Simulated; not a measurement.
# O8Ag6P2, a composed functional: a self-consistent calculation at fixed positions

Program: an electronic-structure code (development build), plane waves with its own PAW datasets. The cell is a known structure type with other elements put in, then strained and with its atoms displaced. It was generated, and needn't be a real material.

## Input

Lengths are in Å, energies in eV and positions fractional. Keys for the starting density, mixing and convergence are left out.

```yaml
crystal:
  lattice:
    - [5.825443, 0.022288, 0.096834]
    - [0.022288, 5.854141, 0.006793]
    - [0.096834, 0.006793, 5.794554]
  atoms:
    - { symbol: O, position: [0.356534, 0.348066, 0.337058] }
    - { symbol: O, position: [0.848571, 0.141544, 0.158466] }
    - { symbol: O, position: [0.661124, 0.653061, 0.362992] }
    - { symbol: O, position: [0.166086, 0.854256, 0.161056] }
    - { symbol: O, position: [0.353961, 0.645774, 0.649997] }
    - { symbol: O, position: [0.837384, 0.86678, 0.852786] }
    - { symbol: O, position: [0.644024, 0.365653, 0.64055] }
    - { symbol: O, position: [0.14321, 0.165235, 0.859722] }
    - { symbol: Ag, position: [0.506403, 0.240864, 0.010264] }
    - { symbol: Ag, position: [0.773208, 0.998051, 0.509204] }
    - { symbol: Ag, position: [0.489288, 0.744867, 0.990275] }
    - { symbol: Ag, position: [0.253633, 0.007139, 0.490484] }
    - { symbol: Ag, position: [0.991543, 0.499562, 0.258362] }
    - { symbol: Ag, position: [0.001371, 0.504273, 0.774575] }
    - { symbol: P, position: [0.995845, 0.013508, 0.992177] }
    - { symbol: P, position: [0.503174, 0.502541, 0.504312] }
kpoints:
  mp_grid: { grid: [3, 3, 3], shift: [0.5, 0.0, 0.5] }
magnetization:
  spin_polarized: false
scf:
  occupations: { method: fermi_dirac }
  lower_state_search: "off"
hamiltonian:
  pseudopotentials: { kind: paw }
  xc: { exchange: { pbe: 0.77, rpbe: 0.23 }, correlation: pbe }
basis:
  ecutwfc: 420
```

## Result

- Free energy: -51603.4390 eV per cell, -3225.2149 eV per atom (its zero depends on the PAW datasets)
- Energy extrapolated to zero smearing: -51603.4355 eV per cell
- Valence electrons: 172
- k-points at the start of the run: 14
- Spin: not polarised

Electrons near each atom are the smooth valence density's integral over a sphere (radii in Å: O 0.95, Ag 1.40, P 1.39). The spheres may overlap, only waves up to 11 Å⁻¹ are summed, and the values aren't ionic charges.

| Atom | Electrons |
|---|---|
| O 1 | 5.85 |
| O 2 | 5.99 |
| O 3 | 5.95 |
| O 4 | 5.76 |
| O 5 | 6.00 |
| O 6 | 5.92 |
| O 7 | 6.05 |
| O 8 | 6.00 |
| Ag 9 | 18.06 |
| Ag 10 | 18.07 |
| Ag 11 | 18.06 |
| Ag 12 | 18.04 |
| Ag 13 | 18.03 |
| Ag 14 | 18.01 |
| P 15 | 10.21 |
| P 16 | 11.04 |

Long-wave Fourier components of the smooth valence density, as its integral over the cell times exp(-iG·r), in electrons:

| h k l | d, Å | Re | Im |
|---|---|---|---|
| 0 1 0 | 5.854 | 0.32 | -0.65 |
| 1 0 0 | 5.823 | 1.21 | 0.72 |
| 0 0 1 | 5.792 | 1.19 | -0.87 |
| 1 0 1 | 4.177 | -12.5 | -1.45 |
| 1 1 0 | 4.144 | -8.79 | -0.94 |
| 0 1 1 | 4.122 | -13.9 | -1.69 |
| 0 1 -1 | 4.113 | -8.71 | 0.18 |
| 1 -1 0 | 4.113 | -9.27 | 0.34 |
| 1 0 -1 | 4.040 | -9.76 | -1.02 |
| 1 1 1 | 3.411 | -2.76 | 0.97 |
| 1 -1 1 | 3.389 | -11.2 | 3.24 |
| 1 1 -1 | 3.331 | -1.13 | 0.34 |
| 1 -1 -1 | 3.319 | -0.54 | 1.08 |
| 0 2 0 | 2.927 | 18.8 | -3.41 |

This state isn't known to be the ground state.
